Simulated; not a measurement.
# Ru2Fe2S4, r2SCAN +U: a self-consistent calculation at fixed positions

Program: an electronic-structure code (development build), plane waves with its own PAW datasets. The cell is a known structure type with other elements put in, at an estimated volume. It was generated, and needn't be a real material.

## Input

Lengths are in Å, energies in eV and positions fractional. Keys for the starting density, mixing and convergence are left out.

```yaml
crystal:
  lattice:
    - [0.0, 5.25348705, 0.0]
    - [5.25348705, 0.0, 0.0]
    - [2.62674402, 2.62674402, -5.17650817]
  atoms:
    - { symbol: Ru, position: [0.0, 0.0, 0.0], spin: 2.0 }
    - { symbol: Ru, position: [0.75, 0.25, 0.5], spin: 2.0 }
    - { symbol: Fe, position: [0.5, 0.5, 0.0], spin: 4.0 }
    - { symbol: Fe, position: [0.25, 0.75, 0.5], spin: 4.0 }
    - { symbol: S, position: [0.375, 0.3824, 0.75] }
    - { symbol: S, position: [0.6176, 0.125, 0.25] }
    - { symbol: S, position: [0.875, 0.8676, 0.75] }
    - { symbol: S, position: [0.1324, 0.625, 0.25] }
kpoints:
  mp_grid: { grid: [4, 4, 4], shift: [0.0, 0.0, 0.0] }
magnetization:
  spin_polarized: true
scf:
  occupations: { method: tetrahedron }
hamiltonian:
  pseudopotentials: { kind: paw }
  xc: r2scan
  hubbard:
    projectors: all-electron-ortho-atomic
    sites:
      - { species: Fe, l: d, u_eff: 3.71 }
      - { species: Ru, l: d, u_eff: 0.67 }
basis:
  ecutwfc: 500
```

## Result

- Free energy: -24374.2620 eV per cell, -3046.7828 eV per atom (its zero depends on the PAW datasets)
- Valence electrons: 88
- k-points at the start of the run: 36 (the crystal's symmetry wasn't imposed)
- Spin: collinear
- Total spin moment of the cell: about 6.0 μB

Electrons near each atom are the smooth valence density's integral over a sphere (radii in Å: Ru 1.40, Fe 1.40, S 1.32). The spheres may overlap, only waves up to 11 Å⁻¹ are summed, and the values aren't ionic charges. The spin moments are the program's own, from other spheres that don't overlap.

| Atom | Electrons | Spin moment, μB |
|---|---|---|
| Ru 1 | 15.36 | -0.90 |
| Ru 2 | 15.37 | 0.29 |
| Fe 3 | 15.76 | 3.19 |
| Fe 4 | 15.75 | 3.21 |
| S 5 | 5.76 | -0.01 |
| S 6 | 5.76 | -0.01 |
| S 7 | 5.76 | -0.01 |
| S 8 | 5.76 | -0.01 |

Long-wave Fourier components of the smooth valence density, as its integral over the cell times exp(-iG·r), in electrons:

| h k l | d, Å | Re | Im |
|---|---|---|---|
| 0 0 1 | 5.176 | 0.05 | 0.00 |
| 0 1 1 | 4.685 | -1.10 | -1.11 |
| 1 0 1 | 4.685 | -1.10 | 1.11 |
| 0 1 0 | 4.685 | -1.10 | 1.11 |
| 1 0 0 | 4.685 | -1.10 | -1.11 |
| 1 -1 0 | 3.715 | -0.04 | 0.00 |
| 1 1 1 | 3.715 | -0.04 | 0.00 |
| 1 1 2 | 3.018 | 42.1 | -10.6 |
| 1 -1 1 | 3.018 | 42.1 | 10.6 |
| 1 -1 -1 | 3.018 | 42.1 | -10.6 |
| 1 1 0 | 3.018 | 42.1 | 10.6 |
| 0 1 2 | 2.884 | -1.69 | 1.60 |
| 1 0 2 | 2.884 | -1.69 | -1.60 |
| 0 1 -1 | 2.884 | -1.69 | -1.60 |

This state isn't known to be the ground state.
